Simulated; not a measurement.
# Cd2YGe2, a composed functional: a self-consistent calculation at fixed positions

Program: an electronic-structure code (development build), plane waves with its own PAW datasets. The cell is a known structure type with other elements put in, then strained and with its atoms displaced. It was generated, and needn't be a real material.

## Input

Lengths are in Å, energies in eV and positions fractional. Keys for the starting density, mixing and convergence are left out.

```yaml
crystal:
  lattice:
    - [-0.00487, 4.336956, -0.033489]
    - [4.348019, -0.00487, 0.018524]
    - [2.146618, 2.211163, -5.813886]
  atoms:
    - { symbol: Cd, position: [0.758721, 0.252987, 0.486265] }
    - { symbol: Cd, position: [0.273751, 0.753009, 0.493458] }
    - { symbol: "Y", position: [0.010858, 0.999926, 0.99855] }
    - { symbol: Ge, position: [0.36415, 0.368204, 0.26465] }
    - { symbol: Ge, position: [0.605902, 0.617798, 0.750656] }
kpoints:
  mp_grid: { grid: [5, 5, 3], shift: [0.0, 0.5, 0.0] }
magnetization:
  spin_polarized: false
scf:
  occupations: { method: fermi_dirac }
  lower_state_search: "off"
hamiltonian:
  pseudopotentials: { kind: paw }
  xc:
    exchange: { pbe: { weight: 1.0, kappa: 0.558, mu: 0.1409 } }
    correlation: pbesol
basis:
  ecutwfc: 420
```

## Result

- Free energy: -28716.6921 eV per cell, -5743.3384 eV per atom (its zero depends on the PAW datasets)
- Energy extrapolated to zero smearing: -28716.6638 eV per cell
- Valence electrons: 79
- k-points at the start of the run: 38
- Spin: not polarised

Electrons near each atom are the smooth valence density's integral over a sphere (radii in Å: Cd 1.40, Y 1.40, Ge 1.40). The spheres may overlap, only waves up to 11 Å⁻¹ are summed, and the values aren't ionic charges.

| Atom | Electrons |
|---|---|
| Cd 1 | 19.05 |
| Cd 2 | 19.05 |
| Y 3 | 8.68 |
| Ge 4 | 13.13 |
| Ge 5 | 13.00 |

Long-wave Fourier components of the smooth valence density, as its integral over the cell times exp(-iG·r), in electrons:

| h k l | d, Å | Re | Im |
|---|---|---|---|
| 0 0 1 | 5.806 | -27.8 | -2.11 |
| 0 1 0 | 4.083 | -9.00 | -0.70 |
| 1 0 1 | 4.083 | -5.64 | -1.19 |
| 0 1 1 | 4.060 | -8.98 | 0.09 |
| 1 0 0 | 4.042 | -10.8 | -1.85 |
| 1 -1 0 | 3.074 | -2.37 | 2.89 |
| 1 1 1 | 3.067 | -2.47 | 3.00 |
| 1 0 2 | 2.910 | 17.5 | -0.35 |
| 0 1 -1 | 2.903 | 19.5 | 1.19 |
| 0 0 2 | 2.903 | 12.2 | 5.26 |
| 0 1 2 | 2.879 | 20.6 | -0.54 |
| 1 0 -1 | 2.866 | 18.9 | 1.43 |
| 1 -1 1 | 2.736 | 28.4 | -0.78 |
| 1 1 2 | 2.717 | 27.4 | -0.17 |

This state isn't known to be the ground state.
